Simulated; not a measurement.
# CaCN2, r2SCAN: a self-consistent calculation at fixed positions

Program: an electronic-structure code (development build), plane waves with its own PAW datasets. The cell is strained, with displaced atoms. It was generated, and needn't be a real material.

## Input

Lengths are in Å, energies in eV and positions fractional. Keys for the starting density, mixing and convergence are left out.

```yaml
crystal:
  lattice:
    - [0.052667, -1.852909, 3.016569]
    - [1.225659, -1.584673, -3.105299]
    - [4.066736, 1.566033, 3.183537]
  atoms:
    - { symbol: Ca, position: [0.970682, 0.975073, 0.994612] }
    - { symbol: C, position: [0.478642, 0.470872, 0.491902] }
    - { symbol: "N", position: [0.529686, 0.394171, 0.264247] }
    - { symbol: "N", position: [0.420079, 0.590603, 0.764449] }
kpoints:
  mp_grid: { grid: [6, 6, 4], shift: [0.0, 0.5, 0.5] }
magnetization:
  spin_polarized: false
scf:
  occupations: { method: fermi_dirac }
  lower_state_search: "off"
hamiltonian:
  pseudopotentials: { kind: paw }
  xc: r2scan
basis:
  ecutwfc: 500
```

## Result

- Free energy: -2846.1832 eV per cell, -711.5458 eV per atom (its zero depends on the PAW datasets)
- Energy extrapolated to zero smearing: -2846.1832 eV per cell
- Valence electrons: 24
- k-points at the start of the run: 72
- Spin: not polarised

Electrons near each atom are the smooth valence density's integral over a sphere (radii in Å: Ca 1.40, C 1.06, N 1.02). The spheres may overlap, only waves up to 11 Å⁻¹ are summed, and the values aren't ionic charges.

| Atom | Electrons |
|---|---|
| Ca 1 | 8.59 |
| C 2 | 5.32 |
| N 3 | 5.62 |
| N 4 | 5.21 |

Long-wave Fourier components of the smooth valence density, as the integral over the cell of the density times exp(-iG·r), in electrons:

| h k l | d, Å | Re | Im |
|---|---|---|---|
| 0 0 1 | 4.886 | 4.64 | 0.21 |
| 0 1 0 | 3.135 | -2.36 | 0.20 |
| 1 -1 1 | 3.072 | -2.32 | 0.21 |
| 1 0 0 | 3.015 | -3.12 | -0.27 |
| 0 1 -1 | 2.982 | 11.7 | 1.50 |
| 1 0 1 | 2.869 | 9.52 | 1.71 |
| 1 -1 0 | 2.822 | 11.1 | 0.45 |
| 0 0 2 | 2.443 | 0.58 | 1.59 |
| 1 -1 2 | 2.425 | 2.96 | 0.82 |
| 0 1 1 | 2.392 | 2.75 | 1.41 |
| 1 0 -1 | 2.342 | 4.16 | 0.28 |
| 0 1 -2 | 2.198 | 6.72 | 1.28 |
| 1 0 2 | 2.148 | 7.16 | 0.47 |
| 1 -1 -1 | 2.090 | 6.32 | 0.96 |

This state isn't known to be the ground state.
